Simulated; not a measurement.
# Ca2Si4, r2SCAN: a self-consistent calculation at fixed positions

Program: an electronic-structure code (development build), plane waves with its own PAW datasets. The cell is disordered. It was generated, and needn't be a real material.

## Input

Lengths are in Å, energies in eV and positions fractional. Keys for the starting density, mixing and convergence are left out.

```yaml
crystal:
  lattice:
    - [5.983839, 0.859795, -0.172045]
    - [0.46723, 5.224602, 1.159389]
    - [-0.576478, 0.774978, 5.06094]
  atoms:
    - { symbol: Ca, position: [0.710669, 0.185906, 0.297608] }
    - { symbol: Ca, position: [0.27655, 0.83212, 0.572885] }
    - { symbol: Si, position: [0.960266, 0.047703, 0.889551] }
    - { symbol: Si, position: [0.532845, 0.775708, 0.135972] }
    - { symbol: Si, position: [0.458984, 0.239005, 0.738165] }
    - { symbol: Si, position: [0.872754, 0.585476, 0.710639] }
kpoints:
  mp_grid: { grid: [3, 4, 4], shift: [0.5, 0.5, 0.0] }
magnetization:
  spin_polarized: false
scf:
  occupations: { method: fermi_dirac }
  lower_state_search: "off"
hamiltonian:
  pseudopotentials: { kind: paw }
  xc: r2scan
basis:
  ecutwfc: 500
```

## Result

- Free energy: -6197.8533 eV per cell, -1032.9756 eV per atom (its zero depends on the PAW datasets)
- Energy extrapolated to zero smearing: -6197.8043 eV per cell
- Valence electrons: 36
- k-points at the start of the run: 24
- Spin: not polarised

Electrons near each atom are the smooth valence density's integral over a sphere (radii in Å: Ca 1.40, Si 1.40). The spheres may overlap, only waves up to 11 Å⁻¹ are summed, and the values aren't ionic charges.

| Atom | Electrons |
|---|---|
| Ca 1 | 8.55 |
| Ca 2 | 8.50 |
| Si 3 | 3.03 |
| Si 4 | 3.06 |
| Si 5 | 3.12 |
| Si 6 | 2.86 |

Long-wave Fourier components of the smooth valence density, as the integral over the cell of the density times exp(-iG·r), in electrons:

| h k l | d, Å | Re | Im |
|---|---|---|---|
| 1 0 0 | 5.769 | -4.25 | 2.46 |
| 0 1 0 | 4.836 | 7.52 | 0.07 |
| 0 0 1 | 4.720 | -6.23 | 0.60 |
| 1 1 0 | 4.350 | 9.97 | -0.69 |
| 0 1 1 | 4.311 | -7.66 | -4.50 |
| 1 0 -1 | 4.103 | -7.13 | 1.28 |
| 1 1 1 | 3.548 | -1.25 | -1.80 |
| 1 -1 -1 | 3.365 | 2.86 | -0.42 |
| 1 0 1 | 3.325 | 9.09 | 6.21 |
| 1 -1 0 | 3.284 | -10.4 | -1.62 |
| 1 1 -1 | 2.936 | -7.72 | 3.97 |
| 2 0 0 | 2.884 | -7.34 | 0.60 |
| 0 1 -1 | 2.869 | 3.33 | -1.50 |
| 2 1 0 | 2.851 | -6.72 | -0.68 |

This state isn't known to be the ground state.
